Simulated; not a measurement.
# Sc2Co4, r2SCANh: a self-consistent calculation at fixed positions

Program: an electronic-structure code (development build), plane waves with its own PAW datasets. The cell is a known structure type with other elements put in, then strained and with its atoms displaced. It was generated, and needn't be a real material.

## Input

Lengths are in Å, energies in eV and positions fractional. Keys for the starting density, mixing and convergence are left out.

```yaml
crystal:
  lattice:
    - [0.046802, 3.51621, 3.412299]
    - [3.462565, -0.038687, 3.497789]
    - [3.393084, 3.532219, 0.030794]
  atoms:
    - { symbol: Sc, position: [0.008815, 0.039316, 0.025779] }
    - { symbol: Sc, position: [0.278271, 0.287685, 0.206127] }
    - { symbol: Co, position: [0.630541, 0.630227, 0.612772] }
    - { symbol: Co, position: [0.149832, 0.623295, 0.63138] }
    - { symbol: Co, position: [0.669446, 0.675396, 0.108885] }
    - { symbol: Co, position: [0.593933, 0.135583, 0.709019] }
kpoints:
  mp_grid: { grid: [3, 3, 3], shift: [0, 0, 0] }
magnetization:
  spin_polarized: false
scf:
  occupations: { method: fermi_dirac }
hamiltonian:
  pseudopotentials: { kind: paw }
  xc: r2scanh
basis:
  ecutwfc: 500
```

## Result

The hybrid ran on the mesh above. Its free energy and density were then corrected to a 5×5×5 mesh, by adding the change that an r2SCAN run showed between the two meshes.

- Free energy: -24800.0316 eV per cell, -4133.3386 eV per atom (its zero depends on the PAW datasets)
- Valence electrons: 90
- k-points at the start of the run: 14
- Spin: not polarised

Electrons near each atom are the smooth valence density's integral over a sphere (radii in Å: Sc 1.40, Co 1.39). The spheres may overlap, only waves up to 11 Å⁻¹ are summed, and the values aren't ionic charges.

| Atom | Electrons |
|---|---|
| Sc 1 | 9.60 |
| Sc 2 | 9.76 |
| Co 3 | 16.99 |
| Co 4 | 17.02 |
| Co 5 | 17.13 |
| Co 6 | 17.17 |

Long-wave Fourier components of the smooth valence density, as its integral over the cell times exp(-iG·r), in electrons:

| h k l | d, Å | Re | Im |
|---|---|---|---|
| 0 1 0 | 4.072 | -11.4 | 13.0 |
| 1 1 1 | 4.013 | -20.7 | -3.11 |
| 0 0 1 | 3.961 | -3.29 | 15.8 |
| 1 0 0 | 3.938 | -13.7 | 11.2 |
| 1 0 1 | 3.543 | 1.05 | -1.99 |
| 1 1 0 | 3.438 | -8.04 | 2.85 |
| 0 1 1 | 3.403 | 10.1 | -5.65 |
| 0 1 -1 | 2.487 | 11.8 | -4.17 |
| 1 -1 0 | 2.462 | 10.7 | 0.62 |
| 1 2 1 | 2.461 | 6.20 | -10.0 |
| 2 1 1 | 2.448 | 6.55 | -10.2 |
| 1 1 2 | 2.447 | 5.34 | -10.4 |
| 1 0 -1 | 2.378 | 7.44 | 9.73 |
| 1 -1 1 | 2.143 | 16.9 | -20.9 |

This state isn't known to be the ground state.
